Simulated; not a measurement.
# Ba4Be8, LDA: a self-consistent calculation at fixed positions

Program: an electronic-structure code (development build), plane waves with its own PAW datasets. The cell is a known structure type with other elements put in, then strained and with its atoms displaced. It was generated, and needn't be a real material.

## Input

Lengths are in Å, energies in eV and positions fractional. Keys for the starting density, mixing and convergence are left out.

```yaml
crystal:
  lattice:
    - [3.196424, 5.473341, -0.004773]
    - [-3.072642, 5.401876, -0.024348]
    - [0.031116, -0.026725, 10.085098]
  atoms:
    - { symbol: Ba, position: [0.335131, 0.35557, 0.020294] }
    - { symbol: Ba, position: [0.653032, 0.737905, 0.55286] }
    - { symbol: Ba, position: [0.33812, 0.354525, 0.424615] }
    - { symbol: Ba, position: [0.70512, 0.644923, 0.942144] }
    - { symbol: Be, position: [0.972926, 0.987548, 0.990059] }
    - { symbol: Be, position: [0.947528, 0.989096, 0.524782] }
    - { symbol: Be, position: [0.894873, 0.796553, 0.277715] }
    - { symbol: Be, position: [0.155513, 0.672144, 0.762182] }
    - { symbol: Be, position: [0.346575, 0.870248, 0.256003] }
    - { symbol: Be, position: [0.204058, 0.145096, 0.721485] }
    - { symbol: Be, position: [0.829825, 0.356247, 0.258199] }
    - { symbol: Be, position: [0.675456, 0.178723, 0.739209] }
kpoints:
  mp_grid: { grid: [4, 4, 2], shift: [0.5, 0.0, 0.5] }
magnetization:
  spin_polarized: false
scf:
  occupations: { method: fermi_dirac }
  lower_state_search: "off"
hamiltonian:
  pseudopotentials: { kind: paw }
  xc: lda
basis:
  ecutwfc: 420
```

## Result

- Free energy: -23811.4234 eV per cell, -1984.2853 eV per atom (its zero depends on the PAW datasets)
- Energy extrapolated to zero smearing: -23811.2646 eV per cell
- Valence electrons: 56
- k-points at the start of the run: 16
- Spin: not polarised

Electrons near each atom are the smooth valence density's integral over a sphere (radii in Å: Ba 1.40, Be 1.31). The spheres may overlap, only waves up to 11 Å⁻¹ are summed, and the values aren't ionic charges.

| Atom | Electrons |
|---|---|
| Ba 1 | 7.38 |
| Ba 2 | 7.39 |
| Ba 3 | 7.37 |
| Ba 4 | 7.36 |
| Be 5 | 1.20 |
| Be 6 | 1.28 |
| Be 7 | 1.21 |
| Be 8 | 1.23 |
| Be 9 | 1.16 |
| Be 10 | 1.19 |
| Be 11 | 1.15 |
| Be 12 | 1.23 |

Long-wave Fourier components of the smooth valence density, as its integral over the cell times exp(-iG·r), in electrons:

| h k l | d, Å | Re | Im |
|---|---|---|---|
| 0 0 1 | 10.085 | 0.03 | 1.28 |
| 1 0 0 | 5.484 | -8.77 | 0.88 |
| 1 1 0 | 5.436 | -10.6 | 3.78 |
| 0 1 0 | 5.377 | -8.99 | 1.76 |
| 0 0 2 | 5.042 | 15.0 | 3.99 |
| 1 0 1 | 4.824 | -3.64 | -0.19 |
| 1 0 -1 | 4.812 | 6.56 | -0.13 |
| 1 1 -1 | 4.796 | -2.96 | 0.52 |
| 1 1 1 | 4.775 | 5.20 | -1.44 |
| 0 1 -1 | 4.761 | 0.73 | -2.86 |
| 0 1 1 | 4.729 | -8.34 | -0.36 |
| 1 0 2 | 3.717 | -4.64 | 0.32 |
| 1 1 -2 | 3.707 | -4.47 | 2.81 |
| 1 0 -2 | 3.707 | -7.49 | 1.26 |

This state isn't known to be the ground state.
